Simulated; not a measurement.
# OsMgBa2O6, PBE +U: a self-consistent calculation at fixed positions

Program: an electronic-structure code (development build), plane waves with its own PAW datasets. The cell is a known structure type with other elements put in, at an estimated volume. It was generated, and needn't be a real material.

## Input

Lengths are in Å, energies in eV and positions fractional. Keys for the starting density, mixing and convergence are left out.

```yaml
crystal:
  lattice:
    - [0.0, 4.06176264, 4.06176264]
    - [4.06176264, 0.0, 4.06176264]
    - [4.06176264, 4.06176264, 0.0]
  atoms:
    - { symbol: Os, position: [0.0, 0.0, 0.0], spin: 2.0 }
    - { symbol: Mg, position: [0.5, 0.5, 0.5] }
    - { symbol: Ba, position: [0.25, 0.25, 0.25] }
    - { symbol: Ba, position: [0.75, 0.75, 0.75] }
    - { symbol: O, position: [0.758508459, 0.241491541, 0.241491541] }
    - { symbol: O, position: [0.241491541, 0.758508459, 0.758508459] }
    - { symbol: O, position: [0.241491541, 0.758508459, 0.241491541] }
    - { symbol: O, position: [0.758508459, 0.241491541, 0.758508459] }
    - { symbol: O, position: [0.241491541, 0.241491541, 0.758508459] }
    - { symbol: O, position: [0.758508459, 0.758508459, 0.241491541] }
kpoints:
  mp_grid: { grid: [4, 4, 4], shift: [0.0, 0.0, 0.0] }
magnetization:
  spin_polarized: true
scf:
  occupations: { method: fermi_dirac, width: 0.0125 }
hamiltonian:
  pseudopotentials: { kind: paw }
  xc: pbe
  hubbard:
    projectors: all-electron-ortho-atomic
    sites: [{ species: Os, l: d, u_eff: 3.71 }]
basis:
  ecutwfc: 420
```

## Result

- Free energy: -28615.5015 eV per cell, -2861.5502 eV per atom (its zero depends on the PAW datasets)
- Energy extrapolated to zero smearing: -28615.4994 eV per cell
- Valence electrons: 82
- k-points at the start of the run: 8
- Spin: collinear
- Total spin moment of the cell: about 2.0 μB

Electrons near each atom are the smooth valence density's integral over a sphere (radii in Å: Os 1.40, Mg 1.40, Ba 1.40, O 0.95). The spheres may overlap, only waves up to 11 Å⁻¹ are summed, and the values aren't ionic charges. The spin moments are the program's own, from other spheres that don't overlap.

| Atom | Electrons | Spin moment, μB |
|---|---|---|
| Os 1 | 15.49 | 1.01 |
| Mg 2 | 9.53 | 0.00 |
| Ba 3 | 7.41 | 0.01 |
| Ba 4 | 7.41 | 0.01 |
| O 5 | 5.70 | 0.05 |
| O 6 | 5.70 | 0.05 |
| O 7 | 5.70 | 0.05 |
| O 8 | 5.70 | 0.05 |
| O 9 | 5.70 | 0.05 |
| O 10 | 5.70 | 0.05 |

Eigenvalues of the Hubbard occupation matrices (spin up; spin down):

- Os 1 5d: 0.48 0.48 0.89 0.89 0.89; 0.41 0.41 0.41 0.44 0.44

Long-wave Fourier components of the smooth valence density, as its integral over the cell times exp(-iG·r), in electrons:

| h k l | d, Å | Re | Im |
|---|---|---|---|
| 0 0 1 | 4.690 | 5.52 | 0.00 |
| 0 1 0 | 4.690 | 5.52 | 0.00 |
| 1 0 0 | 4.690 | 5.52 | 0.00 |
| 1 1 1 | 4.690 | 5.52 | 0.00 |
| 0 1 1 | 4.062 | 18.9 | 0.00 |
| 1 0 1 | 4.062 | 18.9 | 0.00 |
| 1 1 0 | 4.062 | 18.9 | 0.00 |
| 0 1 -1 | 2.872 | 13.0 | 0.00 |
| 1 0 -1 | 2.872 | 13.0 | 0.00 |
| 1 1 2 | 2.872 | 13.0 | 0.00 |
| 1 2 1 | 2.872 | 13.0 | 0.00 |
| 1 -1 0 | 2.872 | 13.0 | 0.00 |
| 2 1 1 | 2.872 | 13.0 | 0.00 |
| 0 1 2 | 2.449 | 0.13 | 0.00 |

This state isn't known to be the ground state.
